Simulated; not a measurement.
# HfGa3, PBE: a self-consistent calculation at fixed positions

Program: an electronic-structure code (development build), plane waves with its own PAW datasets. The cell matches entry 1522705 of the Crystallography Open Database, at 0.973 times its volume per atom.

## Input

Lengths are in Å, energies in eV and positions fractional. Keys for the starting density, mixing and convergence are left out.

```yaml
crystal:
  lattice:
    - [0.0, 3.845424, 0.0]
    - [3.845424, 0.0, 0.0]
    - [1.922712, 1.922712, -4.474603]
  atoms:
    - { symbol: Hf, position: [0.0, 0.0, 0.0] }
    - { symbol: Ga, position: [0.5, 0.5, 0.0] }
    - { symbol: Ga, position: [0.75, 0.25, 0.5] }
    - { symbol: Ga, position: [0.25, 0.75, 0.5] }
kpoints:
  mp_grid: { grid: [5, 5, 4], shift: [0.5, 0.5, 0.5] }
magnetization:
  spin_polarized: false
scf:
  occupations: { method: fermi_dirac }
  lower_state_search: "off"
hamiltonian:
  pseudopotentials: { kind: paw }
  xc: pbe
basis:
  ecutwfc: 420
```

## Result

- Free energy: -27071.8698 eV per cell, -6767.9674 eV per atom (its zero depends on the PAW datasets)
- Energy extrapolated to zero smearing: -27071.8462 eV per cell
- Valence electrons: 65
- k-points at the start of the run: 30
- Spin: not polarised

Electrons near each atom are the smooth valence density's integral over a sphere (radii in Å: Hf 1.40, Ga 1.40). The spheres may overlap, only waves up to 11 Å⁻¹ are summed, and the values aren't ionic charges.

| Atom | Electrons |
|---|---|
| Hf 1 | 24.12 |
| Ga 2 | 12.25 |
| Ga 3 | 12.16 |
| Ga 4 | 12.16 |

Long-wave Fourier components of the smooth valence density, as its integral over the cell times exp(-iG·r), in electrons:

| h k l | d, Å | Re | Im |
|---|---|---|---|
| 0 0 1 | 4.475 | 10.5 | 0.00 |
| 0 1 0 | 3.533 | 9.32 | 0.00 |
| 1 0 0 | 3.533 | 9.32 | 0.00 |
| 0 1 1 | 3.533 | 9.31 | 0.00 |
| 1 0 1 | 3.533 | 9.31 | 0.00 |
| 1 1 1 | 2.719 | 7.58 | 0.00 |
| 1 -1 0 | 2.719 | 7.59 | 0.00 |
| 0 1 2 | 2.357 | 6.49 | 0.00 |
| 0 1 -1 | 2.357 | 6.49 | 0.00 |
| 1 0 2 | 2.357 | 6.49 | 0.00 |
| 1 0 -1 | 2.357 | 6.49 | 0.00 |
| 1 1 0 | 2.324 | 37.3 | 0.00 |
| 1 -1 1 | 2.324 | 37.3 | 0.00 |
| 1 -1 -1 | 2.324 | 37.3 | 0.00 |

This state isn't known to be the ground state.
